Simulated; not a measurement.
# Pb4Au2F2Cl2, Hartree-Fock: a self-consistent calculation at fixed positions

Program: an electronic-structure code (development build), plane waves with its own PAW datasets. The cell is a known structure type with other elements put in, at an estimated volume. It was generated, and needn't be a real material.

## Input

Lengths are in Å, energies in eV and positions fractional. Keys for the starting density, mixing and convergence are left out.

```yaml
crystal:
  lattice:
    - [-5.931797, 0.0, 0.0]
    - [0.0, -5.936773, 0.0]
    - [0.0, 2.968387, 6.500295]
  atoms:
    - { symbol: Pb, position: [0.77954, 0.89651, 0.29302] }
    - { symbol: Pb, position: [0.22046, 0.39651, 0.29302] }
    - { symbol: Pb, position: [0.77954, 0.60349, 0.70698] }
    - { symbol: Pb, position: [0.22046, 0.10349, 0.70698] }
    - { symbol: Au, position: [0.0, 0.25, 0.5] }
    - { symbol: Au, position: [0.0, 0.75, 0.5] }
    - { symbol: F, position: [0.5, 0.25, 0.5] }
    - { symbol: F, position: [0.5, 0.75, 0.5] }
    - { symbol: Cl, position: [0.7773, 0.25, 0.0] }
    - { symbol: Cl, position: [0.2227, 0.75, 0.0] }
kpoints:
  mp_grid: { grid: [2, 2, 2], shift: [0, 0, 0] }
magnetization:
  spin_polarized: false
scf:
  occupations: { method: cold, width: 0.0202 }
hamiltonian:
  pseudopotentials: { kind: paw }
  xc: hf
basis:
  ecutwfc: 420
```

## Result

The hybrid ran on the mesh above. Its free energy and density were then corrected to a 3×4×3 mesh, by adding the change that a PBE run showed between the two meshes.

- Free energy: -76843.4536 eV per cell, -7684.3454 eV per atom (its zero depends on the PAW datasets)
- Valence electrons: 122
- k-points at the start of the run: 6
- Spin: not polarised

Electrons near each atom are the smooth valence density's integral over a sphere (radii in Å: Pb 1.40, Au 1.40, F 0.96, Cl 1.28). The spheres may overlap, only waves up to 11 Å⁻¹ are summed, and the values aren't ionic charges.

| Atom | Electrons |
|---|---|
| Pb 1 | 12.14 |
| Pb 2 | 12.14 |
| Pb 3 | 12.14 |
| Pb 4 | 12.14 |
| Au 5 | 18.71 |
| Au 6 | 18.71 |
| F 7 | 6.81 |
| F 8 | 6.81 |
| Cl 9 | 6.24 |
| Cl 10 | 6.24 |

Long-wave Fourier components of the smooth valence density, as its integral over the cell times exp(-iG·r), in electrons:

| h k l | d, Å | Re | Im |
|---|---|---|---|
| 0 0 1 | 6.500 | -47.5 | 0.00 |
| 1 0 0 | 5.932 | 30.3 | 0.00 |
| 1 0 1 | 4.382 | -17.7 | 0.00 |
| 1 0 -1 | 4.382 | -17.7 | 0.00 |
| 1 1 -1 | 3.993 | -12.8 | 0.00 |
| 1 -1 1 | 3.993 | 12.8 | 0.00 |
| 1 1 0 | 3.993 | -12.8 | 0.00 |
| 1 -1 0 | 3.993 | 12.8 | 0.00 |
| 0 0 2 | 3.250 | 17.2 | 0.00 |
| 1 1 1 | 3.014 | 34.3 | 0.00 |
| 1 1 -2 | 3.014 | 34.3 | 0.00 |
| 1 -1 2 | 3.014 | -34.3 | 0.00 |
| 1 -1 -1 | 3.014 | -34.3 | 0.00 |
| 0 2 -1 | 2.968 | -2.12 | 0.00 |

This state isn't known to be the ground state.
